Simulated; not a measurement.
# Sb4Ru2, HSE06: a self-consistent calculation at fixed positions

Program: an electronic-structure code (development build), plane waves with its own PAW datasets. The cell is a known structure type with other elements put in, at an estimated volume. It was generated, and needn't be a real material.

## Input

Lengths are in Å, energies in eV and positions fractional. Keys for the starting density, mixing and convergence are left out.

```yaml
crystal:
  lattice:
    - [-3.282625, 3.282625, 2.814342]
    - [3.282625, -3.282625, 2.814342]
    - [3.282625, 3.282625, -2.814342]
  atoms:
    - { symbol: Sb, position: [0.658, 0.158, 0.816] }
    - { symbol: Sb, position: [0.158, 0.342, 0.5] }
    - { symbol: Sb, position: [0.342, 0.842, 0.184] }
    - { symbol: Sb, position: [0.842, 0.658, 0.5] }
    - { symbol: Ru, position: [0.25, 0.25, 0.0] }
    - { symbol: Ru, position: [0.75, 0.75, 0.0] }
kpoints:
  mp_grid: { grid: [3, 3, 2], shift: [0, 0, 0] }
magnetization:
  spin_polarized: false
scf:
  occupations: { method: gaussian, width: 0.0882 }
hamiltonian:
  pseudopotentials: { kind: paw }
  xc: hse06
basis:
  ecutwfc: 420
```

## Result

The hybrid ran on the mesh above. Its free energy and density were then corrected to a 4×4×4 mesh, by adding the change that a PBE run showed between the two meshes.

- Free energy: -37715.7991 eV per cell, -6285.9665 eV per atom (its zero depends on the PAW datasets)
- Valence electrons: 92
- k-points at the start of the run: 8
- Spin: not polarised

Electrons near each atom are the smooth valence density's integral over a sphere (radii in Å: Sb 1.40, Ru 1.40). The spheres may overlap, only waves up to 11 Å⁻¹ are summed, and the values aren't ionic charges.

| Atom | Electrons |
|---|---|
| Sb 1 | 13.08 |
| Sb 2 | 13.08 |
| Sb 3 | 13.08 |
| Sb 4 | 13.08 |
| Ru 5 | 15.22 |
| Ru 6 | 15.22 |

Long-wave Fourier components of the smooth valence density, as its integral over the cell times exp(-iG·r), in electrons:

| h k l | d, Å | Re | Im |
|---|---|---|---|
| 0 0 1 | 4.642 | 11.8 | 0.00 |
| 1 -1 0 | 4.642 | 11.8 | 0.00 |
| 1 -1 1 | 3.283 | 5.71 | 0.00 |
| 1 -1 -1 | 3.283 | 5.71 | 0.00 |
| 1 1 -1 | 2.814 | 15.2 | 0.00 |
| 0 1 1 | 2.603 | 23.9 | 0.00 |
| 0 1 -2 | 2.603 | -23.9 | 0.00 |
| 1 0 1 | 2.603 | -23.9 | 0.00 |
| 1 0 -2 | 2.603 | 23.9 | 0.00 |
| 1 -2 0 | 2.603 | -23.9 | 0.00 |
| 1 -2 1 | 2.603 | 23.9 | 0.00 |
| 2 -1 0 | 2.603 | 23.9 | 0.00 |
| 2 -1 -1 | 2.603 | -23.9 | 0.00 |
| 0 2 -1 | 2.407 | -23.8 | 0.00 |

This state isn't known to be the ground state.
